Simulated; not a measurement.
# Se4Cr3, revPBE: a self-consistent calculation at fixed positions

Program: an electronic-structure code (development build), plane waves with its own PAW datasets. The cell matches entry 1534361 of the Crystallography Open Database, at 1.029 times its volume per atom.

## Input

Lengths are in Å, energies in eV and positions fractional. Keys for the starting density, mixing and convergence are left out.

```yaml
crystal:
  lattice:
    - [0.0, 3.654448, 0.0]
    - [6.380142, 0.0, 0.0]
    - [-3.016929, 1.827224, -5.938479]
  atoms:
    - { symbol: Se, position: [0.866, 0.47, 0.268] }
    - { symbol: Se, position: [0.134, 0.53, 0.732] }
    - { symbol: Cr, position: [0.24, 0.782, 0.52] }
    - { symbol: Cr, position: [0.76, 0.218, 0.48] }
    - { symbol: Se, position: [0.379, 0.95, 0.242] }
    - { symbol: Se, position: [0.621, 0.05, 0.758] }
    - { symbol: Cr, position: [0.5, 0.5, 0.0] }
kpoints:
  mp_grid: { grid: [5, 3, 3], shift: [0.0, 0.0, 0.0] }
magnetization:
  spin_polarized: false
scf:
  occupations: { method: tetrahedron }
  lower_state_search: "off"
hamiltonian:
  pseudopotentials: { kind: paw }
  xc: revpbe
basis:
  ecutwfc: 420
```

## Result

- Free energy: -32036.8201 eV per cell, -4576.6886 eV per atom (its zero depends on the PAW datasets)
- Valence electrons: 106
- k-points at the start of the run: 23
- Spin: not polarised

Electrons near each atom are the smooth valence density's integral over a sphere (radii in Å: Se 1.40, Cr 1.40). The spheres may overlap, only waves up to 11 Å⁻¹ are summed, and the values aren't ionic charges.

| Atom | Electrons |
|---|---|
| Se 1 | 15.07 |
| Se 2 | 15.07 |
| Cr 3 | 13.27 |
| Cr 4 | 13.27 |
| Se 5 | 15.08 |
| Se 6 | 15.08 |
| Cr 7 | 13.21 |

Long-wave Fourier components of the smooth valence density, as its integral over the cell times exp(-iG·r), in electrons:

| h k l | d, Å | Re | Im |
|---|---|---|---|
| 0 0 1 | 5.939 | -14.0 | 0.00 |
| 0 1 0 | 5.688 | -8.19 | 0.00 |
| 0 1 -1 | 5.552 | -13.0 | 0.00 |
| 1 0 0 | 3.493 | -10.3 | 0.00 |
| 1 0 1 | 3.493 | -10.3 | 0.00 |
| 0 1 1 | 3.408 | -9.98 | 0.00 |
| 0 1 -2 | 3.321 | -12.4 | 0.00 |
| 0 2 -1 | 3.189 | 5.40 | 0.00 |
| 1 1 0 | 3.171 | 6.62 | 0.00 |
| 1 -1 1 | 3.171 | 6.62 | 0.00 |
| 0 0 2 | 2.969 | -15.3 | 0.00 |
| 0 2 0 | 2.844 | 28.8 | 0.00 |
| 1 1 1 | 2.814 | -43.5 | 0.00 |
| 1 -1 0 | 2.814 | -43.5 | 0.00 |

This state isn't known to be the ground state.
